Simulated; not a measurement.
# O2, r2SCAN: a self-consistent calculation at fixed positions

Program: an electronic-structure code (development build), plane waves with its own PAW datasets. The system is an isolated atom, molecule or cluster in a periodic box.

## Input

Lengths are in Å, energies in eV and positions fractional. Keys for the starting density, mixing and convergence are left out.

```yaml
crystal:
  lattice:
    - [11.031733, 0.0, 0.0]
    - [0.0, 10.401327, 0.0]
    - [0.0, 0.0, 12.43064]
  atoms:
    - { symbol: O, position: [0.412941, 0.220494, 0.490118] }
    - { symbol: O, position: [0.391973, 0.29842, 0.591651] }
kpoints:
  mp_grid: { grid: [1, 1, 1], shift: [0.0, 0.0, 0.0] }
magnetization:
  spin_polarized: false
scf:
  occupations: { method: fermi_dirac }
  lower_state_search: "off"
hamiltonian:
  pseudopotentials: { kind: paw }
  xc: r2scan
basis:
  ecutwfc: 500
```

## Result

- Free energy: -1128.6326 eV per cell, -564.3163 eV per atom (its zero depends on the PAW datasets)
- Energy extrapolated to zero smearing: -1128.4940 eV per cell
- Valence electrons: 12
- k-points at the start of the run: 1
- Spin: not polarised

Electrons near each atom are the smooth valence density's integral over a sphere (radii in Å: O 0.95). The spheres may overlap, only waves up to 11 Å⁻¹ are summed, and the values aren't ionic charges.

| Atom | Electrons |
|---|---|
| O 1 | 5.26 |
| O 2 | 5.26 |

Long-wave Fourier components of the smooth valence density, as its integral over the cell times exp(-iG·r), in electrons:

| h k l | d, Å | Re | Im |
|---|---|---|---|
| 0 0 1 | 12.431 | -10.8 | 2.83 |
| 1 0 0 | 11.032 | -9.51 | -6.69 |
| 0 1 0 | 10.401 | -0.67 | -11.3 |
| 1 0 1 | 8.251 | 10.3 | 3.85 |
| 1 0 -1 | 8.251 | 6.82 | 8.08 |
| 0 1 1 | 7.977 | 2.99 | 9.14 |
| 0 1 -1 | 7.977 | -2.22 | 11.1 |
| 1 1 0 | 7.568 | -5.84 | 9.45 |
| 1 -1 0 | 7.568 | 6.70 | -8.41 |
| 1 1 1 | 6.464 | 2.84 | -9.29 |
| 1 1 -1 | 6.464 | 7.92 | -7.54 |
| 1 -1 1 | 6.464 | -4.45 | 10.1 |
| 1 -1 -1 | 6.464 | -7.17 | 5.36 |
| 0 0 2 | 6.215 | 7.70 | -4.34 |

This state isn't known to be the ground state.
